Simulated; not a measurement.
# NdNi2Ge2, PBE: a self-consistent calculation at fixed positions

Program: an electronic-structure code (development build), plane waves with its own PAW datasets. The cell is a known structure type with other elements put in, then strained and with its atoms displaced. It was generated, and needn't be a real material.

## Input

Lengths are in Å, energies in eV and positions fractional. Keys for the starting density, mixing and convergence are left out.

```yaml
crystal:
  lattice:
    - [0.0364, 4.03193, 0.057491]
    - [4.036668, 0.0364, -0.152734]
    - [2.214338, 1.967238, -4.824251]
  atoms:
    - { symbol: Nd, position: [0.031241, 0.023899, 0.98877] }
    - { symbol: Ni, position: [0.75085, 0.256748, 0.506164] }
    - { symbol: Ni, position: [0.237983, 0.740804, 0.588394] }
    - { symbol: Ge, position: [0.363048, 0.417786, 0.220667] }
    - { symbol: Ge, position: [0.623601, 0.610843, 0.741521] }
kpoints:
  mp_grid: { grid: [5, 5, 4], shift: [0.5, 0.0, 0.5] }
magnetization:
  spin_polarized: false
scf:
  occupations: { method: fermi_dirac, width: 0.0599 }
  lower_state_search: "off"
hamiltonian:
  pseudopotentials: { kind: paw }
  xc: pbe
basis:
  ecutwfc: 420
```

## Result

- Free energy: -27600.2976 eV per cell, -5520.0595 eV per atom (its zero depends on the PAW datasets)
- Energy extrapolated to zero smearing: -27600.1863 eV per cell
- Valence electrons: 78
- k-points at the start of the run: 50
- Spin: not polarised

Electrons near each atom are the smooth valence density's integral over a sphere (radii in Å: Nd 1.40, Ni 1.38, Ge 1.40). The spheres may overlap, only waves up to 11 Å⁻¹ are summed, and the values aren't ionic charges.

| Atom | Electrons |
|---|---|
| Nd 1 | 11.68 |
| Ni 2 | 17.88 |
| Ni 3 | 18.17 |
| Ge 4 | 13.29 |
| Ge 5 | 13.95 |

Long-wave Fourier components of the smooth valence density, as its integral over the cell times exp(-iG·r), in electrons:

| h k l | d, Å | Re | Im |
|---|---|---|---|
| 0 0 1 | 4.765 | -18.0 | 9.96 |
| 0 1 1 | 3.814 | -11.1 | 0.72 |
| 1 0 0 | 3.752 | -5.43 | -2.25 |
| 1 0 1 | 3.674 | -2.06 | -5.38 |
| 0 1 0 | 3.614 | -11.0 | 0.35 |
| 1 1 1 | 2.877 | -0.81 | 6.32 |
| 1 -1 0 | 2.821 | -2.43 | 1.43 |
| 0 1 2 | 2.591 | 27.7 | -4.43 |
| 1 0 -1 | 2.531 | 9.83 | -4.65 |
| 1 -1 -1 | 2.510 | 25.1 | 6.99 |
| 1 1 2 | 2.500 | 23.7 | -12.8 |
| 1 0 2 | 2.460 | 4.83 | 8.46 |
| 1 1 0 | 2.428 | 30.9 | -0.69 |
| 0 1 -1 | 2.408 | 19.9 | -0.58 |

This state isn't known to be the ground state.
